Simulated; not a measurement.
# SmS, PBE +U: a self-consistent calculation at fixed positions

Program: an electronic-structure code (development build), plane waves with its own PAW datasets. The cell is a known structure type with other elements put in, at an estimated volume. It was generated, and needn't be a real material.

## Input

Lengths are in Å, energies in eV and positions fractional. Keys for the starting density, mixing and convergence are left out.

```yaml
crystal:
  lattice:
    - [0.0, 2.92164873, 2.92164873]
    - [2.92164873, 0.0, 2.92164873]
    - [2.92164873, 2.92164873, 0.0]
  symmetry: { detect: false, time_reversal: true }
  atoms:
    - { symbol: Sm, position: [0.0, 0.0, 0.0], spin: 6.0 }
    - { symbol: S, position: [0.5, 0.5, 0.5] }
kpoints:
  mp_grid: { grid: [5, 5, 5], shift: [0.0, 0.0, 0.0] }
magnetization:
  spin_polarized: true
scf:
  occupations: { method: fermi_dirac }
  lower_state_search: "off"
hamiltonian:
  pseudopotentials: { kind: paw }
  xc: pbe
  hubbard:
    projectors: all-electron-ortho-atomic
    sites: [{ l: f, u_eff: 3.29, site: 0 }]
basis:
  ecutwfc: 420
```

## Result

- Free energy: -9150.4696 eV per cell, -4575.2348 eV per atom (its zero depends on the PAW datasets)
- Energy extrapolated to zero smearing: -9150.4542 eV per cell
- Valence electrons: 22
- k-points at the start of the run: 63
- Spin: collinear
- Total spin moment of the cell: about 6.0 μB

Electrons near each atom are the smooth valence density's integral over a sphere (radii in Å: Sm 1.40, S 1.32). The spheres may overlap, only waves up to 11 Å⁻¹ are summed, and the values aren't ionic charges. The spin moments are the program's own, from other spheres that don't overlap.

| Atom | Electrons | Spin moment, μB |
|---|---|---|
| Sm 1 | 13.81 | 5.74 |
| S 2 | 5.42 | -0.06 |

Eigenvalues of the Hubbard occupation matrices (spin up; spin down):

- Sm 1 4f: 0.01 0.91 0.97 0.98 0.98 0.99 0.99; 0.00 0.00 0.00 0.00 0.00 0.00 0.00

Long-wave Fourier components of the smooth valence density, as its integral over the cell times exp(-iG·r), in electrons:

| h k l | d, Å | Re | Im |
|---|---|---|---|
| 0 0 1 | 3.374 | 6.54 | 0.00 |
| 0 1 0 | 3.374 | 6.54 | 0.00 |
| 1 0 0 | 3.374 | 6.54 | 0.00 |
| 1 1 1 | 3.374 | 6.54 | 0.00 |
| 0 1 1 | 2.922 | 11.2 | 0.00 |
| 1 0 1 | 2.922 | 11.2 | 0.00 |
| 1 1 0 | 2.922 | 11.2 | 0.00 |
| 0 1 -1 | 2.066 | 6.44 | 0.00 |
| 1 0 -1 | 2.066 | 6.47 | 0.00 |
| 1 1 2 | 2.066 | 6.44 | 0.00 |
| 1 2 1 | 2.066 | 6.44 | 0.00 |
| 1 -1 0 | 2.066 | 6.45 | 0.00 |
| 2 1 1 | 2.066 | 6.45 | 0.00 |
| 0 1 2 | 1.762 | 3.80 | 0.00 |

This state isn't known to be the ground state. An open f shell has many self-consistent states, and a run often ends in a higher one.
